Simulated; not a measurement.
# HgC4F6, r2SCAN: a self-consistent calculation at fixed positions

Program: an electronic-structure code (development build), plane waves with its own PAW datasets. The cell is strained, with displaced atoms. It was generated, and needn't be a real material.

## Input

Lengths are in Å, energies in eV and positions fractional. Keys for the starting density, mixing and convergence are left out.

```yaml
crystal:
  lattice:
    - [4.861712, 0.001768, 0.015074]
    - [-1.657336, 5.35406, 0.018729]
    - [-2.059087, -2.260627, 5.447393]
  atoms:
    - { symbol: Hg, position: [0.003314, 0.995187, 0.00154] }
    - { symbol: C, position: [0.186869, 0.100133, 0.794512] }
    - { symbol: C, position: [0.808767, 0.874378, 0.208488] }
    - { symbol: F, position: [0.40113, 0.011677, 0.766318] }
    - { symbol: F, position: [0.604829, 0.955455, 0.252136] }
    - { symbol: C, position: [0.176281, 0.317275, 0.754539] }
    - { symbol: C, position: [0.792769, 0.659429, 0.277151] }
    - { symbol: F, position: [0.346568, 0.412021, 0.627156] }
    - { symbol: F, position: [0.672489, 0.606202, 0.390793] }
    - { symbol: F, position: [0.014386, 0.436768, 0.780602] }
    - { symbol: F, position: [0.996203, 0.542324, 0.215699] }
kpoints:
  mp_grid: { grid: [4, 4, 4], shift: [0.5, 0.0, 0.0] }
magnetization:
  spin_polarized: false
scf:
  occupations: { method: gaussian, width: 0.0216 }
  lower_state_search: "off"
hamiltonian:
  pseudopotentials: { kind: paw }
  xc: r2scan
basis:
  ecutwfc: 500
```

## Result

- Free energy: -19681.8516 eV per cell, -1789.2592 eV per atom (its zero depends on the PAW datasets)
- Energy extrapolated to zero smearing: -19681.8516 eV per cell
- Valence electrons: 78
- k-points at the start of the run: 32
- Spin: not polarised

Electrons near each atom are the smooth valence density's integral over a sphere (radii in Å: Hg 1.40, C 1.06, F 0.96). The spheres may overlap, only waves up to 11 Å⁻¹ are summed, and the values aren't ionic charges.

| Atom | Electrons |
|---|---|
| Hg 1 | 19.09 |
| C 2 | 5.15 |
| C 3 | 5.17 |
| F 4 | 6.90 |
| F 5 | 6.96 |
| C 6 | 5.88 |
| C 7 | 6.39 |
| F 8 | 6.81 |
| F 9 | 7.18 |
| F 10 | 7.03 |
| F 11 | 6.79 |

Long-wave Fourier components of the smooth valence density, as its integral over the cell times exp(-iG·r), in electrons:

| h k l | d, Å | Re | Im |
|---|---|---|---|
| 0 0 1 | 5.464 | 12.1 | 0.36 |
| 0 1 0 | 4.956 | 8.67 | 1.78 |
| 0 1 -1 | 4.650 | 3.08 | -0.99 |
| 1 0 -1 | 4.353 | -2.77 | -1.44 |
| 1 0 0 | 4.191 | 15.7 | -0.02 |
| 1 -1 0 | 4.146 | 16.0 | 1.06 |
| 1 -1 -1 | 3.493 | 5.22 | -0.23 |
| 1 -1 1 | 3.141 | 3.77 | -0.94 |
| 0 1 1 | 3.128 | 35.4 | -0.53 |
| 1 1 -1 | 3.086 | 6.31 | -1.58 |
| 1 0 -2 | 2.941 | 14.0 | 1.29 |
| 0 1 -2 | 2.902 | 12.7 | -1.04 |
| 1 0 1 | 2.794 | 37.7 | -1.99 |
| 0 0 2 | 2.732 | -14.2 | 1.41 |

This state isn't known to be the ground state.
